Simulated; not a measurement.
# Zn8Cl4F4, a composed functional: a self-consistent calculation at fixed positions

Program: an electronic-structure code (development build), plane waves with its own PAW datasets. The cell is a known structure type with other elements put in, then strained and with its atoms displaced. It was generated, and needn't be a real material.

## Input

Lengths are in Å, energies in eV and positions fractional. Keys for the starting density, mixing and convergence are left out.

```yaml
crystal:
  lattice:
    - [5.919451, 0.063706, 0.022647]
    - [0.076754, 7.343322, -0.156698]
    - [0.02192, -0.125884, 5.852794]
  atoms:
    - { symbol: Zn, position: [0.36294, 0.336885, 0.678323] }
    - { symbol: Zn, position: [0.631675, 0.668404, 0.186527] }
    - { symbol: Zn, position: [0.10989, 0.818721, 0.19378] }
    - { symbol: Zn, position: [0.869869, 0.165574, 0.675606] }
    - { symbol: Zn, position: [0.033366, 0.450039, 0.312296] }
    - { symbol: Zn, position: [0.976644, 0.545939, 0.807363] }
    - { symbol: Zn, position: [0.464691, 0.927501, 0.830488] }
    - { symbol: Zn, position: [0.498083, 0.052246, 0.316746] }
    - { symbol: Cl, position: [0.576945, 0.618016, 0.604491] }
    - { symbol: Cl, position: [0.424348, 0.355115, 0.114967] }
    - { symbol: Cl, position: [0.953536, 0.119023, 0.126181] }
    - { symbol: Cl, position: [0.050046, 0.860186, 0.628854] }
    - { symbol: F, position: [0.071172, 0.396211, 0.643393] }
    - { symbol: F, position: [0.936724, 0.623012, 0.127997] }
    - { symbol: F, position: [0.449013, 0.854529, 0.109102] }
    - { symbol: F, position: [0.568464, 0.105188, 0.634856] }
kpoints:
  mp_grid: { grid: [3, 3, 3], shift: [0.0, 0.5, 0.0] }
magnetization:
  spin_polarized: false
scf:
  occupations: { method: fermi_dirac, width: 0.0897 }
  lower_state_search: "off"
hamiltonian:
  pseudopotentials: { kind: paw }
  xc: { exchange: r2scan, correlation: pbesol }
basis:
  ecutwfc: 500
```

## Result

- Free energy: -34228.5323 eV per cell, -2139.2833 eV per atom (its zero depends on the PAW datasets)
- Energy extrapolated to zero smearing: -34228.5003 eV per cell
- Valence electrons: 152
- k-points at the start of the run: 14
- Spin: not polarised

Electrons near each atom are the smooth valence density's integral over a sphere (radii in Å: Zn 1.40, Cl 1.28, F 0.96). The spheres may overlap, only waves up to 11 Å⁻¹ are summed, and the values aren't ionic charges.

| Atom | Electrons |
|---|---|
| Zn 1 | 11.63 |
| Zn 2 | 11.85 |
| Zn 3 | 11.62 |
| Zn 4 | 11.46 |
| Zn 5 | 11.66 |
| Zn 6 | 12.99 |
| Zn 7 | 11.92 |
| Zn 8 | 11.52 |
| Cl 9 | 6.29 |
| Cl 10 | 6.26 |
| Cl 11 | 6.26 |
| Cl 12 | 6.29 |
| F 13 | 7.10 |
| F 14 | 6.93 |
| F 15 | 6.94 |
| F 16 | 6.86 |

Long-wave Fourier components of the smooth valence density, as its integral over the cell times exp(-iG·r), in electrons:

| h k l | d, Å | Re | Im |
|---|---|---|---|
| 0 1 0 | 7.337 | -2.22 | 3.26 |
| 1 0 0 | 5.918 | 1.84 | -2.13 |
| 0 0 1 | 5.849 | -0.15 | -0.12 |
| 0 1 -1 | 4.672 | -20.5 | 20.8 |
| 1 1 0 | 4.655 | -29.5 | 0.67 |
| 1 -1 0 | 4.559 | -24.8 | 0.94 |
| 0 1 1 | 4.481 | 22.3 | 19.9 |
| 1 0 1 | 4.177 | -1.67 | -0.28 |
| 1 0 -1 | 4.143 | -0.57 | -0.46 |
| 1 1 -1 | 3.680 | 6.53 | -10.8 |
| 0 2 0 | 3.668 | 8.96 | 0.87 |
| 1 -1 1 | 3.655 | -11.5 | -9.34 |
| 1 1 1 | 3.606 | -8.26 | -9.07 |
| 1 -1 -1 | 3.539 | 10.2 | -4.16 |

This state isn't known to be the ground state.
